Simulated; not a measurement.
# As3, PBE: a self-consistent calculation at fixed positions

Program: an electronic-structure code (development build), plane waves with its own PAW datasets. The cell is a crystal's, with a point defect. It was generated, and needn't be a real material.

## Input

Lengths are in Å, energies in eV and positions fractional. Keys for the starting density, mixing and convergence are left out.

```yaml
crystal:
  lattice:
    - [-1.923348, 3.309656, 3.511674]
    - [3.945036, -0.003593, 0.061179]
    - [1.917544, 3.186062, -3.397815]
  atoms:
    - { symbol: As, position: [0.027017, 0.057019, 0.982663] }
    - { symbol: As, position: [0.073601, 0.855925, 0.364836] }
    - { symbol: As, position: [0.636161, 0.806525, 0.921462] }
kpoints:
  mp_grid: { grid: [4, 5, 4], shift: [0.5, 0.5, 0.0] }
magnetization:
  spin_polarized: false
scf:
  occupations: { method: methfessel_paxton, width: 0.0102 }
  lower_state_search: "off"
hamiltonian:
  pseudopotentials: { kind: paw }
  xc: pbe
basis:
  ecutwfc: 420
```

## Result

- Free energy: -14560.2657 eV per cell, -4853.4219 eV per atom (its zero depends on the PAW datasets)
- Energy extrapolated to zero smearing: -14560.2657 eV per cell
- Valence electrons: 45
- k-points at the start of the run: 40
- Spin: not polarised

Electrons near each atom are the smooth valence density's integral over a sphere (radii in Å: As 1.40). The spheres may overlap, only waves up to 11 Å⁻¹ are summed, and the values aren't ionic charges.

| Atom | Electrons |
|---|---|
| As 1 | 15.76 |
| As 2 | 14.93 |
| As 3 | 14.38 |

Long-wave Fourier components of the smooth valence density, as its integral over the cell times exp(-iG·r), in electrons:

| h k l | d, Å | Re | Im |
|---|---|---|---|
| 1 0 0 | 4.834 | 15.4 | 1.75 |
| 0 0 1 | 4.669 | 15.1 | -2.08 |
| 1 0 -1 | 3.482 | 5.33 | 18.2 |
| 0 1 0 | 3.478 | 20.8 | 15.0 |
| 1 -1 -1 | 3.388 | 26.3 | 15.4 |
| 1 -1 0 | 3.374 | 18.0 | 0.91 |
| 0 1 1 | 3.367 | 11.0 | -2.62 |
| 1 0 1 | 3.246 | -9.07 | -0.89 |
| 1 1 0 | 2.476 | 7.42 | -3.61 |
| 0 1 -1 | 2.433 | 5.63 | 1.41 |
| 2 0 0 | 2.417 | 12.0 | -18.1 |
| 2 -1 -1 | 2.414 | 8.08 | 5.42 |
| 1 1 1 | 2.391 | -0.12 | -18.0 |
| 1 -1 -2 | 2.369 | 8.52 | -0.10 |

This state isn't known to be the ground state.
